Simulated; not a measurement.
# Pt4Sb4Fe4, r2SCAN: a self-consistent calculation at fixed positions

Program: an electronic-structure code (development build), plane waves with its own PAW datasets. The cell is strained, with displaced atoms. It was generated, and needn't be a real material.

## Input

Lengths are in Å, energies in eV and positions fractional. Keys for the starting density, mixing and convergence are left out.

```yaml
crystal:
  lattice:
    - [6.569302, 0.00344, -0.005568]
    - [0.00344, 6.529338, -0.013503]
    - [-0.005568, -0.013503, 6.559793]
  atoms:
    - { symbol: Pt, position: [0.994929, 0.001596, 0.002735] }
    - { symbol: Pt, position: [0.484415, 0.992404, 0.491025] }
    - { symbol: Pt, position: [0.503324, 0.483042, 0.999304] }
    - { symbol: Pt, position: [0.997611, 0.504453, 0.494097] }
    - { symbol: Sb, position: [0.358516, 0.35319, 0.363829] }
    - { symbol: Sb, position: [0.123489, 0.639456, 0.875371] }
    - { symbol: Sb, position: [0.869532, 0.098479, 0.614099] }
    - { symbol: Sb, position: [0.657127, 0.869997, 0.142678] }
    - { symbol: Fe, position: [0.629185, 0.590871, 0.585556] }
    - { symbol: Fe, position: [0.898217, 0.368254, 0.104379] }
    - { symbol: Fe, position: [0.117112, 0.881247, 0.3931] }
    - { symbol: Fe, position: [0.385067, 0.122793, 0.875092] }
kpoints:
  mp_grid: { grid: [3, 3, 3], shift: [0.5, 0.5, 0.0] }
magnetization:
  spin_polarized: false
scf:
  occupations: { method: fermi_dirac }
  lower_state_search: "off"
hamiltonian:
  pseudopotentials: { kind: paw }
  xc: r2scan
basis:
  ecutwfc: 500
```

## Result

- Free energy: -94074.9867 eV per cell, -7839.5822 eV per atom (its zero depends on the PAW datasets)
- Energy extrapolated to zero smearing: -94074.5508 eV per cell
- Valence electrons: 196
- k-points at the start of the run: 14
- Spin: not polarised

Electrons near each atom are the smooth valence density's integral over a sphere (radii in Å: Pt 1.40, Sb 1.40, Fe 1.40). The spheres may overlap, only waves up to 11 Å⁻¹ are summed, and the values aren't ionic charges.

| Atom | Electrons |
|---|---|
| Pt 1 | 17.05 |
| Pt 2 | 17.01 |
| Pt 3 | 16.88 |
| Pt 4 | 16.94 |
| Sb 5 | 13.04 |
| Sb 6 | 13.01 |
| Sb 7 | 13.01 |
| Sb 8 | 13.03 |
| Fe 9 | 15.11 |
| Fe 10 | 15.16 |
| Fe 11 | 15.25 |
| Fe 12 | 15.08 |

Long-wave Fourier components of the smooth valence density, as its integral over the cell times exp(-iG·r), in electrons:

| h k l | d, Å | Re | Im |
|---|---|---|---|
| 1 0 0 | 6.569 | 4.44 | 0.53 |
| 0 0 1 | 6.560 | -3.06 | -4.17 |
| 0 1 0 | 6.529 | 2.41 | -2.25 |
| 1 0 -1 | 4.646 | 0.75 | 4.00 |
| 1 0 1 | 4.638 | 3.60 | -2.99 |
| 0 1 -1 | 4.637 | -1.55 | -8.25 |
| 1 1 0 | 4.633 | -0.60 | 0.58 |
| 1 -1 0 | 4.629 | 4.18 | -9.27 |
| 0 1 1 | 4.618 | -0.73 | -8.45 |
| 1 1 -1 | 3.792 | 19.2 | 1.08 |
| 1 -1 1 | 3.785 | 21.5 | 1.07 |
| 1 -1 -1 | 3.779 | 10.2 | 6.19 |
| 1 1 1 | 3.777 | 16.2 | 7.75 |
| 2 0 0 | 3.285 | 46.4 | 2.90 |

This state isn't known to be the ground state.
